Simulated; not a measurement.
# Au2Sn2Zr2, a composed functional: a self-consistent calculation at fixed positions

Program: an electronic-structure code (development build), plane waves with its own PAW datasets. The cell is a known structure type with other elements put in, then strained and with its atoms displaced. It was generated, and needn't be a real material.

## Input

Lengths are in Å, energies in eV and positions fractional. Keys for the starting density, mixing and convergence are left out.

```yaml
crystal:
  lattice:
    - [-2.158273, 3.39214, 3.726803]
    - [4.32487, 0.004149, 0.001033]
    - [2.164813, 3.398559, -3.728876]
  atoms:
    - { symbol: Au, position: [0.865619, 0.677747, 0.553725] }
    - { symbol: Au, position: [0.532759, 0.802125, 0.111457] }
    - { symbol: Sn, position: [0.302097, 0.983599, 0.306724] }
    - { symbol: Sn, position: [0.742827, 0.047068, 0.674945] }
    - { symbol: Zr, position: [0.364495, 0.305637, 0.684348] }
    - { symbol: Zr, position: [0.921143, 0.400562, 0.146552] }
kpoints:
  mp_grid: { grid: [4, 5, 4], shift: [0.0, 0.5, 0.5] }
magnetization:
  spin_polarized: false
scf:
  occupations: { method: gaussian, width: 0.0312 }
  lower_state_search: "off"
hamiltonian:
  pseudopotentials: { kind: paw }
  xc:
    exchange: { pbe: { weight: 1.0, kappa: 1.113, mu: 0.1472 } }
    correlation: lyp
basis:
  ecutwfc: 420
```

## Result

- Free energy: -46233.3627 eV per cell, -7705.5604 eV per atom (its zero depends on the PAW datasets)
- Energy extrapolated to zero smearing: -46233.3615 eV per cell
- Valence electrons: 90
- k-points at the start of the run: 40
- Spin: not polarised

Electrons near each atom are the smooth valence density's integral over a sphere (radii in Å: Au 1.40, Sn 1.40, Zr 1.40). The spheres may overlap, only waves up to 11 Å⁻¹ are summed, and the values aren't ionic charges.

| Atom | Electrons |
|---|---|
| Au 1 | 18.55 |
| Au 2 | 18.38 |
| Sn 3 | 12.88 |
| Sn 4 | 13.11 |
| Zr 5 | 10.25 |
| Zr 6 | 10.15 |

Long-wave Fourier components of the smooth valence density, as its integral over the cell times exp(-iG·r), in electrons:

| h k l | d, Å | Re | Im |
|---|---|---|---|
| 0 0 1 | 5.022 | -9.97 | -4.39 |
| 1 0 0 | 5.019 | -7.09 | 13.1 |
| 0 1 0 | 3.742 | 8.70 | 12.2 |
| 1 -1 -1 | 3.740 | -10.6 | 7.18 |
| 1 0 -1 | 3.728 | -0.88 | -8.90 |
| 0 1 1 | 3.651 | 9.48 | -3.70 |
| 1 -1 0 | 3.645 | -4.06 | -0.48 |
| 1 0 1 | 3.395 | -21.5 | 0.29 |
| 1 1 0 | 2.609 | -19.3 | -6.13 |
| 1 -1 -2 | 2.608 | -8.37 | -3.70 |
| 0 1 -1 | 2.607 | -8.21 | 2.16 |
| 2 -1 -1 | 2.605 | -8.08 | -7.65 |
| 0 1 2 | 2.517 | -3.11 | 16.2 |
| 1 1 1 | 2.516 | -21.1 | -11.1 |

This state isn't known to be the ground state.
